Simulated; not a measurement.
# SmReO6Ba2, r2SCAN +U: a self-consistent calculation at fixed positions

Program: an electronic-structure code (development build), plane waves with its own PAW datasets. The cell is a known structure type with other elements put in, at an estimated volume. It was generated, and needn't be a real material.

## Input

Lengths are in Å, energies in eV and positions fractional. Keys for the starting density, mixing and convergence are left out.

```yaml
crystal:
  lattice:
    - [0.0, 4.23919797, 4.23919797]
    - [4.23919797, 0.0, 4.23919797]
    - [4.23919797, 4.23919797, 0.0]
  atoms:
    - { symbol: Sm, position: [0.5, 0.5, 0.5], spin: 5.0 }
    - { symbol: Re, position: [0.0, 0.0, 0.0], spin: -2.0 }
    - { symbol: O, position: [0.75, 0.25, 0.25] }
    - { symbol: O, position: [0.25, 0.75, 0.25] }
    - { symbol: O, position: [0.25, 0.75, 0.75] }
    - { symbol: O, position: [0.75, 0.25, 0.75] }
    - { symbol: O, position: [0.25, 0.25, 0.75] }
    - { symbol: O, position: [0.75, 0.75, 0.25] }
    - { symbol: Ba, position: [0.25, 0.25, 0.25] }
    - { symbol: Ba, position: [0.75, 0.75, 0.75] }
kpoints:
  mp_grid: { grid: [4, 4, 4], shift: [0.0, 0.0, 0.0] }
magnetization:
  spin_polarized: true
scf:
  occupations: { method: fermi_dirac }
hamiltonian:
  pseudopotentials: { kind: paw }
  xc: r2scan
  hubbard:
    projectors: all-electron-ortho-atomic
    sites: [{ species: Sm, l: f, u_eff: 2.88 }]
basis:
  ecutwfc: 500
```

## Result

- Free energy: -34488.9993 eV per cell, -3448.8999 eV per atom (its zero depends on the PAW datasets)
- Energy extrapolated to zero smearing: -34488.9425 eV per cell
- Valence electrons: 87
- k-points at the start of the run: 36 (the crystal's symmetry wasn't imposed)
- Spin: collinear
- Total spin moment of the cell: about 3.0 μB

Electrons near each atom are the smooth valence density's integral over a sphere (radii in Å: Sm 1.40, Re 1.40, O 0.95, Ba 1.40). The spheres may overlap, only waves up to 11 Å⁻¹ are summed, and the values aren't ionic charges. The spin moments are the program's own, from other spheres that don't overlap.

| Atom | Electrons | Spin moment, μB |
|---|---|---|
| Sm 1 | 14.36 | 4.76 |
| Re 2 | 13.42 | -1.13 |
| O 3 | 5.71 | -0.04 |
| O 4 | 5.71 | -0.04 |
| O 5 | 5.71 | -0.04 |
| O 6 | 5.71 | -0.04 |
| O 7 | 5.71 | -0.03 |
| O 8 | 5.71 | -0.03 |
| Ba 9 | 7.34 | 0.00 |
| Ba 10 | 7.34 | 0.00 |

Eigenvalues of the Hubbard occupation matrices (spin up; spin down):

- Sm 1 4f: 0.05 0.05 0.99 0.99 0.99 0.99 1.00; 0.00 0.01 0.01 0.01 0.03 0.03 0.03

Long-wave Fourier components of the smooth valence density, as its integral over the cell times exp(-iG·r), in electrons:

| h k l | d, Å | Re | Im |
|---|---|---|---|
| 0 0 1 | 4.895 | -0.80 | 0.00 |
| 0 1 0 | 4.895 | -0.80 | 0.00 |
| 1 0 0 | 4.895 | -0.80 | 0.00 |
| 1 1 1 | 4.895 | -0.80 | 0.00 |
| 0 1 1 | 4.239 | 21.5 | 0.00 |
| 1 0 1 | 4.239 | 21.5 | 0.00 |
| 1 1 0 | 4.239 | 21.5 | 0.00 |
| 0 1 -1 | 2.998 | 14.4 | 0.00 |
| 1 0 -1 | 2.998 | 14.4 | 0.00 |
| 1 1 2 | 2.998 | 14.4 | 0.00 |
| 1 2 1 | 2.998 | 14.4 | 0.00 |
| 1 -1 0 | 2.998 | 14.4 | 0.00 |
| 2 1 1 | 2.998 | 14.4 | 0.00 |
| 0 1 2 | 2.556 | -0.62 | 0.00 |

This state isn't known to be the ground state. An open f shell has many self-consistent states, and a run often ends in a higher one.
